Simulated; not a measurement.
# Cs2Gd2Mn2Se6, PBE: a self-consistent calculation at fixed positions

Program: an electronic-structure code (development build), plane waves with its own PAW datasets. The cell matches entry 4327364 of the Crystallography Open Database, at 1.014 times its volume per atom.

## Input

Lengths are in Å, energies in eV and positions fractional. Keys for the starting density, mixing and convergence are left out.

```yaml
crystal:
  lattice:
    - [4.255232, 0.0, 0.0]
    - [2.127616, -7.917213, 0.0]
    - [0.0, 0.0, -11.189889]
  atoms:
    - { symbol: Cs, position: [0.73992, 0.52016, 0.75] }
    - { symbol: Cs, position: [0.26008, 0.47984, 0.25] }
    - { symbol: Gd, position: [0.0, 0.0, 0.0] }
    - { symbol: Gd, position: [0.0, 0.0, 0.5] }
    - { symbol: Mn, position: [0.45994, 0.08012, 0.75] }
    - { symbol: Mn, position: [0.54006, 0.91988, 0.25] }
    - { symbol: Se, position: [0.38003, 0.23994, 0.94435] }
    - { symbol: Se, position: [0.61997, 0.76006, 0.44435] }
    - { symbol: Se, position: [0.61997, 0.76006, 0.05565] }
    - { symbol: Se, position: [0.38003, 0.23994, 0.55565] }
    - { symbol: Se, position: [0.0541, 0.8918, 0.75] }
    - { symbol: Se, position: [0.9459, 0.1082, 0.25] }
kpoints:
  mp_grid: { grid: [5, 3, 2], shift: [0.0, 0.5, 0.5] }
magnetization:
  spin_polarized: false
scf:
  occupations: { method: fermi_dirac }
  lower_state_search: "off"
hamiltonian:
  pseudopotentials: { kind: paw }
  xc: pbe
basis:
  ecutwfc: 420
```

## Result

- Free energy: -70616.0209 eV per cell, -5884.6684 eV per atom (its zero depends on the PAW datasets)
- Energy extrapolated to zero smearing: -70615.0313 eV per cell
- Valence electrons: 180
- k-points at the start of the run: 8
- Spin: not polarised

Electrons near each atom are the smooth valence density's integral over a sphere (radii in Å: Cs 1.40, Gd 1.40, Mn 1.40, Se 1.40). The spheres may overlap, only waves up to 11 Å⁻¹ are summed, and the values aren't ionic charges.

| Atom | Electrons |
|---|---|
| Cs 1 | 6.70 |
| Cs 2 | 6.70 |
| Gd 3 | 15.79 |
| Gd 4 | 15.79 |
| Mn 5 | 14.22 |
| Mn 6 | 14.22 |
| Se 7 | 15.03 |
| Se 8 | 15.03 |
| Se 9 | 15.03 |
| Se 10 | 15.03 |
| Se 11 | 15.04 |
| Se 12 | 15.04 |

Long-wave Fourier components of the smooth valence density, as its integral over the cell times exp(-iG·r), in electrons:

| h k l | d, Å | Re | Im |
|---|---|---|---|
| 0 1 0 | 7.917 | 69.7 | 0.00 |
| 0 1 1 | 6.463 | 13.2 | 0.00 |
| 0 1 -1 | 6.463 | -13.2 | 0.00 |
| 0 0 2 | 5.595 | 5.99 | 0.00 |
| 0 1 2 | 4.569 | -2.07 | 0.00 |
| 0 1 -2 | 4.569 | -2.07 | 0.00 |
| 1 0 0 | 4.109 | -11.4 | 0.00 |
| 1 1 0 | 4.109 | -11.4 | 0.00 |
| 0 2 0 | 3.959 | 2.10 | 0.00 |
| 1 0 1 | 3.857 | 17.0 | 0.00 |
| 1 0 -1 | 3.857 | -17.0 | 0.00 |
| 1 1 1 | 3.857 | -17.0 | 0.00 |
| 1 1 -1 | 3.857 | 17.0 | 0.00 |
| 0 2 1 | 3.732 | -0.30 | 0.00 |

This state isn't known to be the ground state.
